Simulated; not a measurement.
# Br6Ir2Se5Cu2Zn, r2SCAN: a self-consistent calculation at fixed positions

Program: an electronic-structure code (development build), plane waves with its own PAW datasets. The cell is a stack of two films. It was generated, and needn't be a real material.

## Input

Lengths are in Å, energies in eV and positions fractional. Keys for the starting density, mixing and convergence are left out.

```yaml
crystal:
  lattice:
    - [6.555931, 0.031951, 0.032296]
    - [1.675755, 5.54027, 0.018261]
    - [0.05394, 0.019647, 10.794798]
  atoms:
    - { symbol: Br, position: [0.576152, 0.315049, 0.378331] }
    - { symbol: Br, position: [0.386406, 0.747303, 0.121915] }
    - { symbol: Br, position: [0.334485, 0.924137, 0.447504] }
    - { symbol: Br, position: [0.140887, 0.234758, 0.1965] }
    - { symbol: Ir, position: [0.492205, 0.037624, 0.230681] }
    - { symbol: Ir, position: [0.018003, 0.935588, 0.084367] }
    - { symbol: Br, position: [0.850338, 0.825624, 0.268897] }
    - { symbol: Br, position: [0.661551, 0.170669, 0.039023] }
    - { symbol: Se, position: [0.281804, 0.740015, 0.826267] }
    - { symbol: Se, position: [0.574179, 0.846575, 0.878615] }
    - { symbol: Se, position: [0.778369, 0.719109, 0.541113] }
    - { symbol: Se, position: [0.389237, 0.411722, 0.654069] }
    - { symbol: Se, position: [0.976981, 0.140351, 0.767803] }
    - { symbol: Cu, position: [0.649577, 0.052377, 0.714518] }
    - { symbol: Cu, position: [0.855361, 0.435069, 0.933011] }
    - { symbol: Zn, position: [0.072795, 0.342678, 0.59827] }
kpoints:
  mp_grid: { grid: [3, 3, 2], shift: [0.0, 0.0, 0.0] }
magnetization:
  spin_polarized: false
scf:
  occupations: { method: cold, width: 0.0199 }
  lower_state_search: "off"
hamiltonian:
  pseudopotentials: { kind: paw }
  xc: r2scan
basis:
  ecutwfc: 500
```

## Result

- Free energy: -84629.9515 eV per cell, -5289.3720 eV per atom (its zero depends on the PAW datasets)
- Energy extrapolated to zero smearing: -84629.9509 eV per cell
- Valence electrons: 206
- k-points at the start of the run: 10
- Spin: not polarised

Electrons near each atom are the smooth valence density's integral over a sphere (radii in Å: Br 1.40, Ir 1.40, Se 1.40, Cu 1.40, Zn 1.40). The spheres may overlap, only waves up to 11 Å⁻¹ are summed, and the values aren't ionic charges.

| Atom | Electrons |
|---|---|
| Br 1 | 6.15 |
| Br 2 | 6.45 |
| Br 3 | 6.01 |
| Br 4 | 6.35 |
| Ir 5 | 16.31 |
| Ir 6 | 16.05 |
| Br 7 | 6.28 |
| Br 8 | 6.30 |
| Se 9 | 14.97 |
| Se 10 | 15.20 |
| Se 11 | 14.81 |
| Se 12 | 14.99 |
| Se 13 | 15.08 |
| Cu 14 | 18.63 |
| Cu 15 | 18.23 |
| Zn 16 | 11.28 |

Long-wave Fourier components of the smooth valence density, as its integral over the cell times exp(-iG·r), in electrons:

| h k l | d, Å | Re | Im |
|---|---|---|---|
| 0 0 1 | 10.794 | 16.9 | 39.0 |
| 1 0 0 | 6.266 | -8.27 | 19.5 |
| 0 1 0 | 5.532 | 31.1 | -0.35 |
| 1 0 1 | 5.439 | 1.67 | 7.00 |
| 1 0 -1 | 5.399 | 19.9 | 1.78 |
| 0 0 2 | 5.397 | -21.3 | -12.9 |
| 0 1 1 | 4.930 | 19.5 | -4.90 |
| 1 1 0 | 4.928 | -12.4 | -3.97 |
| 0 1 -1 | 4.916 | 8.43 | 22.6 |
| 1 1 1 | 4.500 | 26.9 | -13.7 |
| 1 1 -1 | 4.466 | 20.8 | -29.7 |
| 1 0 2 | 4.106 | 11.5 | 4.96 |
| 1 0 -2 | 4.072 | 32.1 | 23.0 |
| 0 1 2 | 3.870 | -51.8 | 10.9 |

This state isn't known to be the ground state.
